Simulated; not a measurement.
# H2O4In2, a composed functional: a self-consistent calculation at fixed positions

Program: an electronic-structure code (development build), plane waves with its own PAW datasets. The cell is strained, with displaced atoms. It was generated, and needn't be a real material.

## Input

Lengths are in Å, energies in eV and positions fractional. Keys for the starting density, mixing and convergence are left out.

```yaml
crystal:
  lattice:
    - [5.333825, 0.014395, -0.017264]
    - [0.01248, 4.60898, 0.024244]
    - [-0.010733, 0.017385, 3.305011]
  atoms:
    - { symbol: H, position: [0.524742, 0.20952, 0.995933] }
    - { symbol: H, position: [0.99767, 0.809796, 0.521991] }
    - { symbol: O, position: [0.651401, 0.010917, 0.988213] }
    - { symbol: O, position: [0.115556, 0.008598, 0.501148] }
    - { symbol: O, position: [0.332683, 0.470846, 0.983867] }
    - { symbol: O, position: [0.82278, 0.474493, 0.51712] }
    - { symbol: In, position: [0.992479, 0.264567, 0.99594] }
    - { symbol: In, position: [0.503158, 0.758361, 0.513231] }
kpoints:
  mp_grid: { grid: [4, 4, 5], shift: [0.0, 0.0, 0.0] }
magnetization:
  spin_polarized: false
scf:
  occupations: { method: fermi_dirac }
  lower_state_search: "off"
hamiltonian:
  pseudopotentials: { kind: paw }
  xc: { exchange: { rpbe: 0.65, b88: 0.35 }, correlation: vwn5 }
basis:
  ecutwfc: 420
```

## Result

- Free energy: -13672.9289 eV per cell, -1709.1161 eV per atom (its zero depends on the PAW datasets)
- Energy extrapolated to zero smearing: -13672.9289 eV per cell
- Valence electrons: 52
- k-points at the start of the run: 42
- Spin: not polarised

Electrons near each atom are the smooth valence density's integral over a sphere (radii in Å: H 0.66, O 0.95, In 1.40). The spheres may overlap, only waves up to 11 Å⁻¹ are summed, and the values aren't ionic charges.

| Atom | Electrons |
|---|---|
| H 1 | 0.76 |
| H 2 | 0.77 |
| O 3 | 5.84 |
| O 4 | 5.83 |
| O 5 | 5.71 |
| O 6 | 5.76 |
| In 7 | 11.84 |
| In 8 | 11.47 |

Long-wave Fourier components of the smooth valence density, as the integral over the cell of the density times exp(-iG·r), in electrons:

| h k l | d, Å | Re | Im |
|---|---|---|---|
| 1 0 0 | 5.334 | 0.64 | 1.83 |
| 0 1 0 | 4.609 | 0.01 | -2.55 |
| 1 1 0 | 3.497 | 0.32 | -15.0 |
| 1 -1 0 | 3.478 | -0.43 | 16.1 |
| 0 0 1 | 3.305 | 0.00 | 2.37 |
| 1 0 -1 | 2.817 | 3.72 | -0.50 |
| 1 0 1 | 2.801 | 3.10 | -1.56 |
| 0 1 1 | 2.699 | -1.27 | -15.2 |
| 0 1 -1 | 2.672 | -0.75 | -14.1 |
| 2 0 0 | 2.667 | 8.91 | -0.90 |
| 1 -1 -1 | 2.410 | -0.96 | 11.5 |
| 1 1 1 | 2.406 | -1.95 | 13.0 |
| 1 1 -1 | 2.397 | -2.76 | 13.2 |
| 1 -1 1 | 2.381 | -2.43 | 11.1 |

This state isn't known to be the ground state.
